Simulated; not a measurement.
# N4Al8C3, r2SCAN: a self-consistent calculation at fixed positions

Program: an electronic-structure code (development build), plane waves with its own PAW datasets. The cell matches entry 1536212 of the Crystallography Open Database, at 0.980 times its volume per atom.

## Input

Lengths are in Å, energies in eV and positions fractional. Keys for the starting density, mixing and convergence are left out.

```yaml
crystal:
  lattice:
    - [1.59486113, 0.92079762, 18.23501935]
    - [-1.59486113, 0.92079762, 18.23501935]
    - [0.0, -1.84158531, 18.23501935]
  atoms:
    - { symbol: "N", position: [0.0992, 0.0992, 0.0992] }
    - { symbol: "N", position: [0.9008, 0.9008, 0.9008] }
    - { symbol: Al, position: [0.1502, 0.1502, 0.1502] }
    - { symbol: Al, position: [0.8498, 0.8498, 0.8498] }
    - { symbol: "N", position: [0.7212, 0.7212, 0.7212] }
    - { symbol: "N", position: [0.2788, 0.2788, 0.2788] }
    - { symbol: Al, position: [0.776, 0.776, 0.776] }
    - { symbol: Al, position: [0.224, 0.224, 0.224] }
    - { symbol: C, position: [0.8117, 0.8117, 0.8117] }
    - { symbol: C, position: [0.1883, 0.1883, 0.1883] }
    - { symbol: Al, position: [0.6851, 0.6851, 0.6851] }
    - { symbol: Al, position: [0.3149, 0.3149, 0.3149] }
    - { symbol: Al, position: [0.0634, 0.0634, 0.0634] }
    - { symbol: Al, position: [0.9366, 0.9366, 0.9366] }
    - { symbol: C, position: [0.0, 0.0, 0.0] }
kpoints:
  mp_grid: { grid: [6, 6, 6], shift: [0.5, 0.5, 0.5] }
magnetization:
  spin_polarized: false
scf:
  occupations: { method: fermi_dirac, width: 0.0526 }
  lower_state_search: "off"
hamiltonian:
  pseudopotentials: { kind: paw }
  xc: r2scan
basis:
  ecutwfc: 500
```

## Result

- Free energy: -6629.3291 eV per cell, -441.9553 eV per atom (its zero depends on the PAW datasets)
- Energy extrapolated to zero smearing: -6629.3116 eV per cell
- Valence electrons: 56
- k-points at the start of the run: 28
- Spin: not polarised

Electrons near each atom are the smooth valence density's integral over a sphere (radii in Å: N 1.02, Al 1.40, C 1.06). The spheres may overlap, only waves up to 11 Å⁻¹ are summed, and the values aren't ionic charges.

| Atom | Electrons |
|---|---|
| N 1 | 5.14 |
| N 2 | 5.14 |
| Al 3 | 3.62 |
| Al 4 | 3.62 |
| N 5 | 5.13 |
| N 6 | 5.13 |
| Al 7 | 3.22 |
| Al 8 | 3.22 |
| C 9 | 4.34 |
| C 10 | 4.34 |
| Al 11 | 2.74 |
| Al 12 | 2.74 |
| Al 13 | 3.23 |
| Al 14 | 3.23 |
| C 15 | 4.03 |

Long-wave Fourier components of the smooth valence density, as its integral over the cell times exp(-iG·r), in electrons:

| h k l | d, Å | Re | Im |
|---|---|---|---|
| 1 1 1 | 18.235 | -1.89 | 0.00 |
| 2 2 2 | 9.117 | -1.88 | 0.00 |
| 3 3 3 | 6.078 | -0.84 | 0.00 |
| 4 4 4 | 4.559 | 1.84 | 0.00 |
| 5 5 5 | 3.647 | 1.35 | 0.00 |
| 6 6 6 | 3.039 | 7.95 | 0.00 |
| 0 0 1 | 2.759 | 9.23 | 0.00 |
| 0 1 0 | 2.759 | 9.23 | 0.00 |
| 1 0 0 | 2.759 | 9.23 | 0.00 |
| 1 1 0 | 2.748 | -6.05 | 0.00 |
| 0 1 1 | 2.748 | -6.05 | 0.00 |
| 1 0 1 | 2.748 | -6.05 | 0.00 |
| 1 1 2 | 2.708 | 1.91 | 0.00 |
| 1 2 1 | 2.708 | 1.91 | 0.00 |

This state isn't known to be the ground state.
